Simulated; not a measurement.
# Se6Tl4Sn2, r2SCAN: a self-consistent calculation at fixed positions

Program: an electronic-structure code (development build), plane waves with its own PAW datasets. The cell is a known structure type with other elements put in, at an estimated volume. It was generated, and needn't be a real material.

## Input

Lengths are in Å, energies in eV and positions fractional. Keys for the starting density, mixing and convergence are left out.

```yaml
crystal:
  lattice:
    - [0.0, 3.921715, 0.0]
    - [11.782011, -1.960857, 0.0]
    - [0.531928, 0.0, -7.531297]
  atoms:
    - { symbol: Se, position: [0.087, 0.174, 0.9884] }
    - { symbol: Se, position: [0.913, 0.826, 0.0116] }
    - { symbol: Tl, position: [0.5059, 0.0118, 0.7475] }
    - { symbol: Tl, position: [0.4941, 0.9882, 0.2525] }
    - { symbol: Tl, position: [0.3364, 0.6728, 0.7875] }
    - { symbol: Tl, position: [0.6636, 0.3272, 0.2125] }
    - { symbol: Sn, position: [0.1491, 0.2982, 0.7188] }
    - { symbol: Sn, position: [0.8509, 0.7018, 0.2812] }
    - { symbol: Se, position: [0.0894, 0.1788, 0.472] }
    - { symbol: Se, position: [0.9106, 0.8212, 0.528] }
    - { symbol: Se, position: [0.7141, 0.4282, 0.712] }
    - { symbol: Se, position: [0.2859, 0.5718, 0.288] }
kpoints:
  mp_grid: { grid: [5, 2, 3], shift: [0.0, 0.0, 0.5] }
magnetization:
  spin_polarized: false
scf:
  occupations: { method: fermi_dirac, width: 0.0259 }
  lower_state_search: "off"
hamiltonian:
  pseudopotentials: { kind: paw }
  xc: r2scan
basis:
  ecutwfc: 500
```

## Result

- Free energy: -90785.6720 eV per cell, -7565.4727 eV per atom (its zero depends on the PAW datasets)
- Energy extrapolated to zero smearing: -90785.6720 eV per cell
- Valence electrons: 176
- k-points at the start of the run: 16
- Spin: not polarised

Electrons near each atom are the smooth valence density's integral over a sphere (radii in Å: Se 1.40, Tl 1.40, Sn 1.40). The spheres may overlap, only waves up to 11 Å⁻¹ are summed, and the values aren't ionic charges.

| Atom | Electrons |
|---|---|
| Se 1 | 15.09 |
| Se 2 | 15.09 |
| Tl 3 | 11.13 |
| Tl 4 | 11.13 |
| Tl 5 | 11.17 |
| Tl 6 | 11.17 |
| Sn 7 | 12.46 |
| Sn 8 | 12.46 |
| Se 9 | 15.09 |
| Se 10 | 15.09 |
| Se 11 | 15.12 |
| Se 12 | 15.12 |

Long-wave Fourier components of the smooth valence density, as the integral over the cell of the density times exp(-iG·r), in electrons:

| h k l | d, Å | Re | Im |
|---|---|---|---|
| 0 1 0 | 11.753 | 4.94 | 0.00 |
| 0 0 1 | 7.531 | -6.52 | 0.00 |
| 0 1 1 | 6.554 | 20.6 | 0.00 |
| 0 1 -1 | 6.147 | -8.88 | 0.00 |
| 0 2 0 | 5.876 | -27.1 | 0.00 |
| 0 2 1 | 4.800 | -18.4 | 0.00 |
| 0 2 -1 | 4.482 | 13.6 | 0.00 |
| 0 3 0 | 3.918 | -5.44 | 0.00 |
| 1 -1 0 | 3.868 | 22.3 | 0.00 |
| 1 0 0 | 3.868 | 22.3 | 0.00 |
| 0 0 2 | 3.766 | -23.3 | 0.00 |
| 0 1 2 | 3.662 | 28.6 | 0.00 |
| 0 3 1 | 3.580 | 19.2 | 0.00 |
| 0 1 -2 | 3.515 | 42.8 | 0.00 |

This state isn't known to be the ground state.
